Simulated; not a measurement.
# Lu2O6B2, PBE: a self-consistent calculation at fixed positions

Program: an electronic-structure code (development build), plane waves with its own PAW datasets. The cell is strained, with displaced atoms. It was generated, and needn't be a real material.

## Input

Lengths are in Å, energies in eV and positions fractional. Keys for the starting density, mixing and convergence are left out.

```yaml
crystal:
  lattice:
    - [2.498596, 4.278318, -0.070789]
    - [-2.52779, 4.295173, -0.054693]
    - [-2.535754, 1.357689, 5.136355]
  atoms:
    - { symbol: Lu, position: [0.009399, 0.98874, 0.997227] }
    - { symbol: Lu, position: [0.506208, 0.996421, 0.524106] }
    - { symbol: O, position: [0.971817, 0.777359, 0.739624] }
    - { symbol: O, position: [0.25849, 0.191776, 0.793904] }
    - { symbol: O, position: [0.533642, 0.49646, 0.738653] }
    - { symbol: O, position: [0.0342, 0.218123, 0.249402] }
    - { symbol: O, position: [0.763176, 0.756836, 0.241738] }
    - { symbol: O, position: [0.478076, 0.494763, 0.259046] }
    - { symbol: B, position: [0.235549, 0.48561, 0.773115] }
    - { symbol: B, position: [0.758639, 0.500708, 0.253294] }
kpoints:
  mp_grid: { grid: [4, 5, 4], shift: [0.0, 0.5, 0.0] }
magnetization:
  spin_polarized: false
scf:
  occupations: { method: fermi_dirac }
  lower_state_search: "off"
hamiltonian:
  pseudopotentials: { kind: paw }
  xc: pbe
basis:
  ecutwfc: 420
```

## Result

- Free energy: -33195.7790 eV per cell, -3319.5779 eV per atom (its zero depends on the PAW datasets)
- Energy extrapolated to zero smearing: -33195.7790 eV per cell
- Valence electrons: 92
- k-points at the start of the run: 42
- Spin: not polarised

Electrons near each atom are the smooth valence density's integral over a sphere (radii in Å: Lu 1.40, O 0.95, B 1.15). The spheres may overlap, only waves up to 11 Å⁻¹ are summed, and the values aren't ionic charges.

| Atom | Electrons |
|---|---|
| Lu 1 | 23.15 |
| Lu 2 | 23.03 |
| O 3 | 6.00 |
| O 4 | 5.96 |
| O 5 | 5.81 |
| O 6 | 5.88 |
| O 7 | 6.00 |
| O 8 | 5.89 |
| B 9 | 5.11 |
| B 10 | 5.64 |

Long-wave Fourier components of the smooth valence density, as the integral over the cell of the density times exp(-iG·r), in electrons:

| h k l | d, Å | Re | Im |
|---|---|---|---|
| 0 0 1 | 5.147 | 1.26 | 3.23 |
| 0 1 1 | 4.176 | 0.79 | 4.36 |
| 1 1 0 | 4.162 | -0.31 | -0.58 |
| 1 0 0 | 4.140 | 0.35 | -0.19 |
| 1 0 -1 | 3.806 | 29.4 | -0.22 |
| 0 1 0 | 3.804 | 29.0 | 1.75 |
| 1 1 1 | 3.700 | 26.4 | -2.87 |
| 1 1 -1 | 2.912 | 39.3 | 1.47 |
| 0 1 2 | 2.874 | 43.8 | -2.93 |
| 1 0 1 | 2.850 | 40.8 | -5.51 |
| 0 0 2 | 2.574 | 5.05 | -2.79 |
| 1 0 -2 | 2.538 | -2.84 | -5.72 |
| 0 1 -1 | 2.529 | 1.20 | -4.09 |
| 1 -1 -1 | 2.513 | 22.7 | -0.08 |

This state isn't known to be the ground state.
